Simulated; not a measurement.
# Ba2O6NaOs, a composed functional: a self-consistent calculation at fixed positions

Program: an electronic-structure code (development build), plane waves with its own PAW datasets. The cell is strained, with displaced atoms. It was generated, and needn't be a real material.

## Input

Lengths are in Å, energies in eV and positions fractional. Keys for the starting density, mixing and convergence are left out.

```yaml
crystal:
  lattice:
    - [-0.035494, 4.113339, 4.114077]
    - [4.12065, -0.019715, 4.098297]
    - [4.131215, 4.108125, -0.03028]
  atoms:
    - { symbol: Ba, position: [0.246381, 0.247646, 0.248691] }
    - { symbol: Ba, position: [0.759095, 0.742157, 0.730677] }
    - { symbol: O, position: [0.785701, 0.201145, 0.235604] }
    - { symbol: O, position: [0.240666, 0.752412, 0.223136] }
    - { symbol: O, position: [0.232675, 0.782543, 0.757865] }
    - { symbol: O, position: [0.766921, 0.22908, 0.788056] }
    - { symbol: O, position: [0.235428, 0.229258, 0.758488] }
    - { symbol: O, position: [0.771583, 0.771935, 0.238004] }
    - { symbol: Na, position: [0.500105, 0.508033, 0.501661] }
    - { symbol: Os, position: [0.00334, 0.008491, 0.00208] }
kpoints:
  mp_grid: { grid: [4, 4, 4], shift: [0.0, 0.0, 0.0] }
magnetization:
  spin_polarized: false
scf:
  occupations: { method: tetrahedron }
  lower_state_search: "off"
hamiltonian:
  pseudopotentials: { kind: paw }
  xc: { exchange: r2scan, correlation: pbe }
basis:
  ecutwfc: 500
```

## Result

- Free energy: -28229.8312 eV per cell, -2822.9831 eV per atom (its zero depends on the PAW datasets)
- Valence electrons: 81
- k-points at the start of the run: 36
- Spin: not polarised

Electrons near each atom are the smooth valence density's integral over a sphere (radii in Å: Ba 1.40, O 0.95, Na 1.40, Os 1.40). The spheres may overlap, only waves up to 11 Å⁻¹ are summed, and the values aren't ionic charges.

| Atom | Electrons |
|---|---|
| Ba 1 | 7.35 |
| Ba 2 | 7.35 |
| O 3 | 5.83 |
| O 4 | 5.74 |
| O 5 | 5.72 |
| O 6 | 5.77 |
| O 7 | 5.75 |
| O 8 | 5.74 |
| Na 9 | 8.68 |
| Os 10 | 16.28 |

Long-wave Fourier components of the smooth valence density, as the integral over the cell of the density times exp(-iG·r), in electrons:

| h k l | d, Å | Re | Im |
|---|---|---|---|
| 1 0 0 | 4.789 | 8.80 | -0.47 |
| 0 0 1 | 4.781 | 7.33 | -0.14 |
| 0 1 0 | 4.765 | 9.14 | 0.06 |
| 1 1 1 | 4.734 | 10.7 | -0.45 |
| 0 1 1 | 4.143 | 19.0 | -2.64 |
| 1 1 0 | 4.121 | 18.6 | -0.82 |
| 1 0 1 | 4.120 | 18.8 | -0.88 |
| 1 0 -1 | 2.938 | 13.1 | 0.54 |
| 1 -1 0 | 2.931 | 13.7 | 1.74 |
| 0 1 -1 | 2.919 | 13.0 | -1.23 |
| 1 1 2 | 2.913 | 13.4 | -0.45 |
| 2 1 1 | 2.909 | 13.3 | -0.79 |
| 1 2 1 | 2.906 | 13.5 | -1.08 |
| 1 -1 -1 | 2.507 | -3.24 | 0.56 |

This state isn't known to be the ground state.
